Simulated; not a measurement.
# Bi4Mg4Rh2, a composed functional: a self-consistent calculation at fixed positions

Program: an electronic-structure code (development build), plane waves with its own PAW datasets. The cell is a slab in vacuum. It was generated, and needn't be a real material.

## Input

Lengths are in Å, energies in eV and positions fractional. Keys for the starting density, mixing and convergence are left out.

```yaml
crystal:
  lattice:
    - [7.649227, 0.0, 0.0]
    - [0.000939, 4.512178, 0.0]
    - [0.0, 0.0, 23.67296195]
  atoms:
    - { symbol: Bi, position: [0.266742, 0.783107, 0.47671576] }
    - { symbol: Bi, position: [0.300251, 0.255241, 0.64094058] }
    - { symbol: Bi, position: [0.744788, 0.707406, 0.36589616] }
    - { symbol: Bi, position: [0.747155, 0.271805, 0.52973157] }
    - { symbol: Mg, position: [0.649073, 0.743699, 0.48041314] }
    - { symbol: Mg, position: [0.630698, 0.241781, 0.64028421] }
    - { symbol: Mg, position: [0.373424, 0.763634, 0.35905942] }
    - { symbol: Mg, position: [0.391753, 0.294392, 0.53710826] }
    - { symbol: Rh, position: [0.012194, 0.245308, 0.41372386] }
    - { symbol: Rh, position: [0.004561, 0.718742, 0.58904148] }
kpoints:
  mp_grid: { grid: [3, 4, 1], shift: [0.5, 0.5, 0.0] }
magnetization:
  spin_polarized: false
scf:
  occupations: { method: methfessel_paxton, width: 0.261 }
  lower_state_search: "off"
hamiltonian:
  pseudopotentials: { kind: paw }
  xc: { exchange: { slater: 0.22, rpw86: 0.78 }, correlation: pbe }
efield:
  axis: 3
  dipole_correction: true
  amplitude: 0.091
basis:
  ecutwfc: 420
```

## Result

- Free energy: -69977.7194 eV per cell, -6997.7719 eV per atom (its zero depends on the PAW datasets)
- Energy extrapolated to zero smearing: -69977.7309 eV per cell
- Valence electrons: 134
- k-points at the start of the run: 6
- Spin: not polarised

Electrons near each atom are the smooth valence density's integral over a sphere (radii in Å: Bi 1.40, Mg 1.40, Rh 1.40). The spheres may overlap, only waves up to 11 Å⁻¹ are summed, and the values aren't ionic charges.

| Atom | Electrons |
|---|---|
| Bi 1 | 12.87 |
| Bi 2 | 12.90 |
| Bi 3 | 12.78 |
| Bi 4 | 13.01 |
| Mg 5 | 9.12 |
| Mg 6 | 8.94 |
| Mg 7 | 8.74 |
| Mg 8 | 9.17 |
| Rh 9 | 15.72 |
| Rh 10 | 15.71 |

Long-wave Fourier components of the smooth valence density, as its integral over the cell times exp(-iG·r), in electrons:

| h k l | d, Å | Re | Im |
|---|---|---|---|
| 0 0 1 | 23.673 | -109 | 2.27 |
| 0 0 2 | 11.836 | 51.7 | -3.15 |
| 0 0 3 | 7.891 | 2.38 | 2.63 |
| 1 0 0 | 7.649 | -0.04 | 0.84 |
| 1 0 1 | 7.279 | 5.33 | -4.57 |
| 1 0 -1 | 7.279 | -8.95 | 2.06 |
| 1 0 2 | 6.425 | -3.35 | 6.57 |
| 1 0 -2 | 6.425 | 11.5 | -2.67 |
| 0 0 4 | 5.918 | -25.0 | -2.02 |
| 1 0 3 | 5.492 | -0.33 | -5.63 |
| 1 0 -3 | 5.492 | -0.49 | 1.58 |
| 0 0 5 | 4.735 | 14.3 | 2.40 |
| 1 0 4 | 4.681 | -2.24 | 3.06 |
| 1 0 -4 | 4.681 | -20.9 | -0.43 |

This state isn't known to be the ground state.
